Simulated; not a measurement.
# Lu2Ge4, r2SCAN: a self-consistent calculation at fixed positions

Program: an electronic-structure code (development build), plane waves with its own PAW datasets. The cell is a known structure type with other elements put in, then strained and with its atoms displaced. It was generated, and needn't be a real material.

## Input

Lengths are in Å, energies in eV and positions fractional. Keys for the starting density, mixing and convergence are left out.

```yaml
crystal:
  lattice:
    - [3.852371, -0.09779, -0.00763]
    - [2.118476, -8.032401, 0.22272]
    - [0.00737, 0.111269, -3.959036]
  atoms:
    - { symbol: Lu, position: [0.161121, 0.781288, 0.774738] }
    - { symbol: Lu, position: [0.850211, 0.208513, 0.218931] }
    - { symbol: Ge, position: [0.743464, 0.486332, 0.746446] }
    - { symbol: Ge, position: [0.303282, 0.464231, 0.297263] }
    - { symbol: Ge, position: [0.473069, 0.077839, 0.747664] }
    - { symbol: Ge, position: [0.514428, 0.931949, 0.242231] }
kpoints:
  mp_grid: { grid: [5, 3, 5], shift: [0.5, 0.5, 0.0] }
magnetization:
  spin_polarized: false
scf:
  occupations: { method: cold, width: 0.0116 }
  lower_state_search: "off"
hamiltonian:
  pseudopotentials: { kind: paw }
  xc: r2scan
basis:
  ecutwfc: 500
```

## Result

- Free energy: -46701.1126 eV per cell, -7783.5188 eV per atom (its zero depends on the PAW datasets)
- Energy extrapolated to zero smearing: -46701.1126 eV per cell
- Valence electrons: 106
- k-points at the start of the run: 38
- Spin: not polarised

Electrons near each atom are the smooth valence density's integral over a sphere (radii in Å: Lu 1.40, Ge 1.40). The spheres may overlap, only waves up to 11 Å⁻¹ are summed, and the values aren't ionic charges.

| Atom | Electrons |
|---|---|
| Lu 1 | 22.86 |
| Lu 2 | 23.05 |
| Ge 3 | 13.00 |
| Ge 4 | 13.08 |
| Ge 5 | 13.39 |
| Ge 6 | 13.40 |

Long-wave Fourier components of the smooth valence density, as its integral over the cell times exp(-iG·r), in electrons:

| h k l | d, Å | Re | Im |
|---|---|---|---|
| 0 1 0 | 7.966 | 8.22 | -4.47 |
| 0 2 0 | 3.983 | -0.93 | 3.60 |
| 0 0 1 | 3.954 | 3.80 | 0.55 |
| 1 1 0 | 3.784 | 18.0 | -0.34 |
| 1 0 0 | 3.700 | -4.09 | -0.93 |
| 0 1 -1 | 3.625 | 33.3 | 2.43 |
| 0 1 1 | 3.465 | -22.5 | -1.74 |
| 1 2 0 | 3.193 | -19.8 | -0.04 |
| 1 -1 0 | 3.046 | -34.9 | -1.04 |
| 0 2 -1 | 2.889 | -10.6 | -0.63 |
| 1 1 -1 | 2.744 | 4.16 | -3.20 |
| 0 2 1 | 2.730 | -4.64 | -2.05 |
| 1 0 1 | 2.727 | 15.1 | 4.52 |
| 1 1 1 | 2.724 | 5.14 | -2.64 |

This state isn't known to be the ground state.
